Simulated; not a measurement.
# AgMg4O6K, r2SCAN: a self-consistent calculation at fixed positions

Program: an electronic-structure code (development build), plane waves with its own PAW datasets. The cell is a known structure type with other elements put in, at an estimated volume. It was generated, and needn't be a real material.

## Input

Lengths are in Å, energies in eV and positions fractional. Keys for the starting density, mixing and convergence are left out.

```yaml
crystal:
  lattice:
    - [2.42727, 4.204152, 0.0]
    - [-2.42727, 4.204152, 0.0]
    - [0.0, 0.0, 8.43511]
  atoms:
    - { symbol: Ag, position: [0.0, 0.0, 0.0] }
    - { symbol: Mg, position: [0.3333, 0.3334, 0.215] }
    - { symbol: Mg, position: [0.6666, 0.6667, 0.215] }
    - { symbol: Mg, position: [0.3333, 0.3334, 0.785] }
    - { symbol: Mg, position: [0.6667, 0.6667, 0.785] }
    - { symbol: O, position: [0.5, 0.5, 0.323] }
    - { symbol: O, position: [0.5, 0.0, 0.323] }
    - { symbol: O, position: [0.0, 0.5, 0.323] }
    - { symbol: O, position: [0.0, 0.5, 0.677] }
    - { symbol: O, position: [0.5, 0.0, 0.677] }
    - { symbol: O, position: [0.5, 0.5, 0.677] }
    - { symbol: K, position: [0.0, 0.0, 0.5] }
kpoints:
  mp_grid: { grid: [4, 4, 2], shift: [0.0, 0.0, 0.0] }
magnetization:
  spin_polarized: false
scf:
  occupations: { method: fermi_dirac }
  lower_state_search: "off"
hamiltonian:
  pseudopotentials: { kind: paw }
  xc: r2scan
total_charge: 1
basis:
  ecutwfc: 500
```

## Result

- Free energy: -20254.5256 eV per cell, -1687.8771 eV per atom (its zero depends on the PAW datasets)
- Energy extrapolated to zero smearing: -20254.3498 eV per cell
- Valence electrons: 103
- k-points at the start of the run: 14
- Spin: not polarised

Electrons near each atom are the smooth valence density's integral over a sphere (radii in Å: Ag 1.40, Mg 1.40, O 0.95, K 1.40). The spheres may overlap, only waves up to 11 Å⁻¹ are summed, and the values aren't ionic charges.

| Atom | Electrons |
|---|---|
| Ag 1 | 17.82 |
| Mg 2 | 11.85 |
| Mg 3 | 11.85 |
| Mg 4 | 11.85 |
| Mg 5 | 11.85 |
| O 6 | 5.64 |
| O 7 | 5.64 |
| O 8 | 5.64 |
| O 9 | 5.64 |
| O 10 | 5.64 |
| O 11 | 5.64 |
| K 12 | 7.87 |

Long-wave Fourier components of the smooth valence density, as its integral over the cell times exp(-iG·r), in electrons:

| h k l | d, Å | Re | Im |
|---|---|---|---|
| 0 0 1 | 8.435 | 1.90 | 0.00 |
| 0 0 2 | 4.218 | -26.9 | 0.00 |
| 0 1 0 | 4.204 | -4.96 | 0.01 |
| 1 0 0 | 4.204 | -4.96 | 0.00 |
| 1 1 0 | 4.204 | -4.96 | 0.00 |
| 0 1 1 | 3.763 | 9.57 | 0.00 |
| 0 1 -1 | 3.763 | 9.57 | 0.00 |
| 1 0 1 | 3.763 | 9.57 | 0.00 |
| 1 0 -1 | 3.763 | 9.58 | 0.00 |
| 1 1 1 | 3.763 | 9.57 | 0.00 |
| 1 1 -1 | 3.763 | 9.58 | 0.00 |
| 0 1 2 | 2.978 | 36.0 | 0.00 |
| 0 1 -2 | 2.978 | 36.0 | 0.00 |
| 1 0 2 | 2.978 | 36.0 | 0.00 |

This state isn't known to be the ground state.
